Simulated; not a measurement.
# In2Ce4N4, a composed functional: a self-consistent calculation at fixed positions

Program: an electronic-structure code (development build), plane waves with its own PAW datasets. The cell is a known structure type with other elements put in, at an estimated volume. It was generated, and needn't be a real material.

## Input

Lengths are in Å, energies in eV and positions fractional. Keys for the starting density, mixing and convergence are left out.

```yaml
crystal:
  lattice:
    - [7.206417, 0.0, 0.0]
    - [0.0, 7.206417, 0.0]
    - [0.0, 0.0, 4.174443]
  atoms:
    - { symbol: In, position: [0.0, 0.0, 0.0] }
    - { symbol: In, position: [0.5, 0.5, 0.0] }
    - { symbol: Ce, position: [0.17965, 0.67965, 0.5] }
    - { symbol: Ce, position: [0.32035, 0.17965, 0.5] }
    - { symbol: Ce, position: [0.82035, 0.32035, 0.5] }
    - { symbol: Ce, position: [0.67965, 0.82035, 0.5] }
    - { symbol: "N", position: [0.38192, 0.88192, 0.0] }
    - { symbol: "N", position: [0.11808, 0.38192, 0.0] }
    - { symbol: "N", position: [0.61808, 0.11808, 0.0] }
    - { symbol: "N", position: [0.88192, 0.61808, 0.0] }
kpoints:
  mp_grid: { grid: [3, 3, 4], shift: [0.5, 0.5, 0.5] }
magnetization:
  spin_polarized: false
scf:
  occupations: { method: fermi_dirac, width: 0.0311 }
  lower_state_search: "off"
hamiltonian:
  pseudopotentials: { kind: paw }
  xc: { exchange: { slater: 0.5, b88: 0.5 }, correlation: pbe }
basis:
  ecutwfc: 420
```

## Result

- Free energy: -38385.9230 eV per cell, -3838.5923 eV per atom (its zero depends on the PAW datasets)
- Energy extrapolated to zero smearing: -38385.8636 eV per cell
- Valence electrons: 94
- k-points at the start of the run: 6
- Spin: not polarised

Electrons near each atom are the smooth valence density's integral over a sphere (radii in Å: In 1.40, Ce 1.40, N 1.02). The spheres may overlap, only waves up to 11 Å⁻¹ are summed, and the values aren't ionic charges.

| Atom | Electrons |
|---|---|
| In 1 | 11.45 |
| In 2 | 11.45 |
| Ce 3 | 9.20 |
| Ce 4 | 9.20 |
| Ce 5 | 9.20 |
| Ce 6 | 9.20 |
| N 7 | 4.37 |
| N 8 | 4.37 |
| N 9 | 4.37 |
| N 10 | 4.37 |

Long-wave Fourier components of the smooth valence density, as its integral over the cell times exp(-iG·r), in electrons:

| h k l | d, Å | Re | Im |
|---|---|---|---|
| 1 1 0 | 5.096 | 5.36 | 0.00 |
| 1 -1 0 | 5.096 | 5.36 | 0.00 |
| 0 0 1 | 4.174 | 7.83 | 0.00 |
| 0 2 0 | 3.603 | 3.75 | 0.00 |
| 2 0 0 | 3.603 | 3.75 | 0.00 |
| 1 1 1 | 3.229 | 11.9 | 0.00 |
| 1 1 -1 | 3.229 | 11.9 | 0.00 |
| 1 -1 1 | 3.229 | 11.9 | 0.00 |
| 1 -1 -1 | 3.229 | 11.9 | 0.00 |
| 1 2 0 | 3.223 | -4.62 | 0.00 |
| 1 -2 0 | 3.223 | 4.62 | 0.00 |
| 2 1 0 | 3.223 | 4.62 | 0.00 |
| 2 -1 0 | 3.223 | -4.62 | 0.00 |
| 0 2 1 | 2.728 | 24.3 | 0.00 |

This state isn't known to be the ground state.
